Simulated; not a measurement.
# Sb10PbB3, PBE: a self-consistent calculation at fixed positions

Program: an electronic-structure code (development build), plane waves with its own PAW datasets. The cell is a stack of two films. It was generated, and needn't be a real material.

## Input

Lengths are in Å, energies in eV and positions fractional. Keys for the starting density, mixing and convergence are left out.

```yaml
crystal:
  lattice:
    - [4.272959, 0.055536, -0.068943]
    - [2.184573, 3.81054, 0.002854]
    - [-0.36226, 0.226469, 22.760703]
  atoms:
    - { symbol: Sb, position: [0.001864, 0.132898, 0.133866] }
    - { symbol: Sb, position: [0.681513, 0.816855, 0.299561] }
    - { symbol: Sb, position: [0.349202, 0.476696, 0.465141] }
    - { symbol: Sb, position: [0.002893, 0.13907, 0.628077] }
    - { symbol: Sb, position: [0.671865, 0.81917, 0.793716] }
    - { symbol: Sb, position: [0.675626, 0.832459, 0.03471] }
    - { symbol: Sb, position: [0.341195, 0.476547, 0.201175] }
    - { symbol: Sb, position: [0.995193, 0.166763, 0.36306] }
    - { symbol: Sb, position: [0.690418, 0.814784, 0.529023] }
    - { symbol: Sb, position: [0.345531, 0.460188, 0.698114] }
    - { symbol: Pb, position: [0.262272, 0.779708, 0.863006] }
    - { symbol: B, position: [0.92307, 0.449471, 0.940601] }
    - { symbol: B, position: [0.577359, 0.124529, 0.902154] }
    - { symbol: B, position: [0.242515, 0.787724, 0.98177] }
kpoints:
  mp_grid: { grid: [5, 5, 1], shift: [0.5, 0.5, 0.0] }
magnetization:
  spin_polarized: false
scf:
  occupations: { method: fermi_dirac }
  lower_state_search: "off"
hamiltonian:
  pseudopotentials: { kind: paw }
  xc: pbe
basis:
  ecutwfc: 420
```

## Result

- Free energy: -77207.3840 eV per cell, -5514.8131 eV per atom (its zero depends on the PAW datasets)
- Energy extrapolated to zero smearing: -77207.2672 eV per cell
- Valence electrons: 173
- k-points at the start of the run: 13
- Spin: not polarised

Electrons near each atom are the smooth valence density's integral over a sphere (radii in Å: Sb 1.40, Pb 1.40, B 1.15). The spheres may overlap, only waves up to 11 Å⁻¹ are summed, and the values aren't ionic charges.

| Atom | Electrons |
|---|---|
| Sb 1 | 13.03 |
| Sb 2 | 13.07 |
| Sb 3 | 13.06 |
| Sb 4 | 13.02 |
| Sb 5 | 13.22 |
| Sb 6 | 13.02 |
| Sb 7 | 13.04 |
| Sb 8 | 13.06 |
| Sb 9 | 13.06 |
| Sb 10 | 13.01 |
| Pb 11 | 12.23 |
| B 12 | 2.10 |
| B 13 | 2.22 |
| B 14 | 2.27 |

Long-wave Fourier components of the smooth valence density, as its integral over the cell times exp(-iG·r), in electrons:

| h k l | d, Å | Re | Im |
|---|---|---|---|
| 0 0 1 | 22.748 | -8.32 | -1.68 |
| 0 0 2 | 11.374 | -8.11 | -2.22 |
| 0 0 3 | 7.583 | -7.21 | -3.64 |
| 0 0 4 | 5.687 | -4.43 | -5.95 |
| 0 0 5 | 4.550 | -5.83 | -4.85 |
| 0 0 6 | 3.791 | 32.6 | -4.43 |
| 0 1 0 | 3.781 | 7.78 | 16.1 |
| 1 1 0 | 3.761 | -1.27 | 1.64 |
| 0 1 1 | 3.743 | -3.41 | 12.5 |
| 1 1 -1 | 3.721 | 1.40 | -4.70 |
| 0 1 -1 | 3.718 | 20.6 | 13.6 |
| 1 1 1 | 3.700 | -4.70 | -4.63 |
| 1 0 0 | 3.677 | -4.71 | 2.62 |
| 1 0 -1 | 3.652 | -6.82 | 9.10 |

This state isn't known to be the ground state.
